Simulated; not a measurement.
# O2KTl, r2SCAN: a self-consistent calculation at fixed positions

Program: an electronic-structure code (development build), plane waves with its own PAW datasets. The cell is a known structure type with other elements put in, at an estimated volume. It was generated, and needn't be a real material.

## Input

Lengths are in Å, energies in eV and positions fractional. Keys for the starting density, mixing and convergence are left out.

```yaml
crystal:
  lattice:
    - [1.830327, 3.170213, 0.0]
    - [-1.830327, 3.170213, 0.0]
    - [0.0, -2.113475, 6.010028]
  atoms:
    - { symbol: O, position: [0.25, 0.25, 0.75] }
    - { symbol: O, position: [0.75, 0.75, 0.25] }
    - { symbol: K, position: [0.5, 0.5, 0.5] }
    - { symbol: Tl, position: [0.0, 0.0, 0.0] }
kpoints:
  mp_grid: { grid: [6, 6, 3], shift: [0.5, 0.5, 0.5] }
magnetization:
  spin_polarized: false
scf:
  occupations: { method: gaussian, width: 0.0299 }
  lower_state_search: "off"
hamiltonian:
  pseudopotentials: { kind: paw }
  xc: r2scan
basis:
  ecutwfc: 500
```

## Result

- Free energy: -14136.4753 eV per cell, -3534.1188 eV per atom (its zero depends on the PAW datasets)
- Energy extrapolated to zero smearing: -14136.4753 eV per cell
- Valence electrons: 34
- k-points at the start of the run: 33
- Spin: not polarised

Electrons near each atom are the smooth valence density's integral over a sphere (radii in Å: O 0.95, K 1.40, Tl 1.40). The spheres may overlap, only waves up to 11 Å⁻¹ are summed, and the values aren't ionic charges.

| Atom | Electrons |
|---|---|
| O 1 | 5.46 |
| O 2 | 5.46 |
| K 3 | 7.95 |
| Tl 4 | 10.97 |

Long-wave Fourier components of the smooth valence density, as its integral over the cell times exp(-iG·r), in electrons:

| h k l | d, Å | Re | Im |
|---|---|---|---|
| 0 0 1 | 6.010 | 3.18 | 0.00 |
| 0 1 0 | 3.122 | 1.89 | 0.00 |
| 1 0 0 | 3.122 | 1.89 | 0.00 |
| 1 1 -1 | 3.122 | 1.89 | 0.00 |
| 0 0 2 | 3.005 | 2.98 | 0.00 |
| 0 1 -1 | 2.991 | 2.95 | 0.00 |
| 1 0 -1 | 2.991 | 2.95 | 0.00 |
| 1 1 0 | 2.991 | 2.95 | 0.00 |
| 0 1 1 | 2.593 | 18.2 | 0.00 |
| 1 0 1 | 2.593 | 18.2 | 0.00 |
| 1 1 -2 | 2.593 | 18.2 | 0.00 |
| 0 1 -2 | 2.381 | 1.29 | 0.00 |
| 1 0 -2 | 2.381 | 1.29 | 0.00 |
| 1 1 1 | 2.381 | 1.29 | 0.00 |

This state isn't known to be the ground state.
